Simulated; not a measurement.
# O8Sb2Dy2, a composed functional: a self-consistent calculation at fixed positions

Program: an electronic-structure code (development build), plane waves with its own PAW datasets. The cell is a known structure type with other elements put in, then strained and with its atoms displaced. It was generated, and needn't be a real material.

## Input

Lengths are in Å, energies in eV and positions fractional. Keys for the starting density, mixing and convergence are left out.

```yaml
crystal:
  lattice:
    - [-3.787084, 3.51291, 3.288854]
    - [3.77246, -3.502238, 3.260512]
    - [3.7283, 3.443454, -3.276897]
  atoms:
    - { symbol: O, position: [0.512724, 0.333639, 0.184901] }
    - { symbol: O, position: [0.072547, 0.394205, 0.319602] }
    - { symbol: O, position: [0.149896, 0.326015, 0.82139] }
    - { symbol: O, position: [0.073826, 0.751335, 0.677098] }
    - { symbol: O, position: [0.246775, 0.9263, 0.318241] }
    - { symbol: O, position: [0.675666, 0.493323, 0.816901] }
    - { symbol: O, position: [0.600813, 0.915189, 0.678426] }
    - { symbol: O, position: [0.673673, 0.848529, 0.181686] }
    - { symbol: Sb, position: [0.495548, 0.496479, 0.00465] }
    - { symbol: Sb, position: [0.250502, 0.752225, 0.501399] }
    - { symbol: Dy, position: [0.99637, 0.992553, 0.00172] }
    - { symbol: Dy, position: [0.751985, 0.256011, 0.501932] }
kpoints:
  mp_grid: { grid: [4, 4, 4], shift: [0.5, 0.5, 0.0] }
magnetization:
  spin_polarized: false
scf:
  occupations: { method: fermi_dirac }
  lower_state_search: standard
hamiltonian:
  pseudopotentials: { kind: paw }
  xc: { exchange: r2scan, correlation: pbesol }
basis:
  ecutwfc: 500
```

## Result

- Free energy: -38829.1987 eV per cell, -3235.7666 eV per atom (its zero depends on the PAW datasets)
- Energy extrapolated to zero smearing: -38828.9331 eV per cell
- Valence electrons: 118
- k-points at the start of the run: 32
- Spin: not polarised

Electrons near each atom are the smooth valence density's integral over a sphere (radii in Å: O 0.95, Sb 1.40, Dy 1.40). The spheres may overlap, only waves up to 11 Å⁻¹ are summed, and the values aren't ionic charges.

| Atom | Electrons |
|---|---|
| O 1 | 6.05 |
| O 2 | 5.86 |
| O 3 | 6.03 |
| O 4 | 5.88 |
| O 5 | 5.98 |
| O 6 | 5.82 |
| O 7 | 6.00 |
| O 8 | 5.89 |
| Sb 9 | 15.89 |
| Sb 10 | 15.66 |
| Dy 11 | 17.63 |
| Dy 12 | 17.63 |

Long-wave Fourier components of the smooth valence density, as its integral over the cell times exp(-iG·r), in electrons:

| h k l | d, Å | Re | Im |
|---|---|---|---|
| 1 -1 0 | 5.142 | 0.29 | -0.91 |
| 0 0 1 | 5.059 | -0.34 | -0.39 |
| 1 0 -1 | 4.944 | 2.78 | -3.19 |
| 0 1 0 | 4.923 | 1.80 | -2.04 |
| 1 0 0 | 4.776 | 2.94 | 3.24 |
| 0 1 -1 | 4.760 | 3.42 | 3.28 |
| 1 -1 -1 | 3.750 | 56.3 | 0.96 |
| 1 -1 1 | 3.478 | 53.7 | -0.35 |
| 1 1 -1 | 3.275 | 0.45 | 2.73 |
| 2 -1 -1 | 2.970 | -4.34 | -4.66 |
| 1 -2 0 | 2.957 | -2.93 | 3.34 |
| 1 0 -2 | 2.934 | -3.56 | -4.21 |
| 0 1 1 | 2.929 | -3.55 | -3.48 |
| 2 -1 0 | 2.862 | -3.67 | 3.59 |

This state isn't known to be the ground state.
